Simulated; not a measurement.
# Fe2Br2O2, PBEsol +U: a self-consistent calculation at fixed positions

Program: an electronic-structure code (development build), plane waves with its own PAW datasets. The cell is a known structure type with other elements put in, then strained and with its atoms displaced. It was generated, and needn't be a real material.

## Input

Lengths are in Å, energies in eV and positions fractional. Keys for the starting density, mixing and convergence are left out.

```yaml
crystal:
  lattice:
    - [3.54736, -0.022678, -0.02548]
    - [-0.022678, 3.554499, 0.021869]
    - [-0.048912, 0.04198, 6.762531]
  atoms:
    - { symbol: Fe, position: [0.990612, 0.508022, 0.185965], spin: 4.0 }
    - { symbol: Fe, position: [0.49956, 0.985309, 0.802235], spin: -4.0 }
    - { symbol: Br, position: [0.016884, 0.49224, 0.618307] }
    - { symbol: Br, position: [0.504826, 0.98278, 0.385613] }
    - { symbol: O, position: [0.9819, 0.000508, 0.995052] }
    - { symbol: O, position: [0.487433, 0.510191, 0.994077] }
kpoints:
  mp_grid: { grid: [5, 5, 3], shift: [0.5, 0.5, 0.5] }
magnetization:
  spin_polarized: true
scf:
  occupations: { method: fermi_dirac, width: 0.0603 }
hamiltonian:
  pseudopotentials: { kind: paw }
  xc: pbesol
  hubbard:
    projectors: all-electron-ortho-atomic
    sites: [{ species: Fe, l: d, u_eff: 2.68 }]
    double_counting: amf
basis:
  ecutwfc: 420
```

## Result

- Free energy: -15488.9993 eV per cell, -2581.4999 eV per atom (its zero depends on the PAW datasets)
- Energy extrapolated to zero smearing: -15488.9867 eV per cell
- Valence electrons: 58
- k-points at the start of the run: 38
- Spin: collinear
- Total spin moment of the cell: about -1.8 μB

Electrons near each atom are the smooth valence density's integral over a sphere (radii in Å: Fe 1.40, Br 1.40, O 0.95). The spheres may overlap, only waves up to 11 Å⁻¹ are summed, and the values aren't ionic charges. The spin moments are the program's own, from other spheres that don't overlap.

| Atom | Electrons | Spin moment, μB |
|---|---|---|
| Fe 1 | 15.10 | 2.88 |
| Fe 2 | 15.09 | -3.50 |
| Br 3 | 6.16 | -0.21 |
| Br 4 | 6.13 | -0.04 |
| O 5 | 5.46 | -0.42 |
| O 6 | 5.46 | -0.42 |

Long-wave Fourier components of the smooth valence density, as its integral over the cell times exp(-iG·r), in electrons:

| h k l | d, Å | Re | Im |
|---|---|---|---|
| 0 0 1 | 6.762 | 13.2 | 0.87 |
| 0 1 0 | 3.554 | -0.12 | 2.26 |
| 1 0 0 | 3.547 | 0.01 | 0.57 |
| 0 0 2 | 3.381 | -7.56 | -0.70 |
| 0 1 1 | 3.162 | -1.00 | 18.1 |
| 1 0 -1 | 3.160 | -0.10 | 18.0 |
| 0 1 -1 | 3.130 | -0.70 | -16.6 |
| 1 0 1 | 3.123 | 1.79 | -16.8 |
| 1 -1 0 | 2.527 | -16.4 | 1.34 |
| 1 1 0 | 2.495 | -16.2 | -0.60 |
| 1 0 -2 | 2.465 | 0.72 | 16.6 |
| 0 1 2 | 2.465 | -1.36 | 15.9 |
| 0 1 -2 | 2.435 | -0.37 | -17.3 |
| 1 0 2 | 2.430 | 1.08 | -16.8 |

This state isn't known to be the ground state.
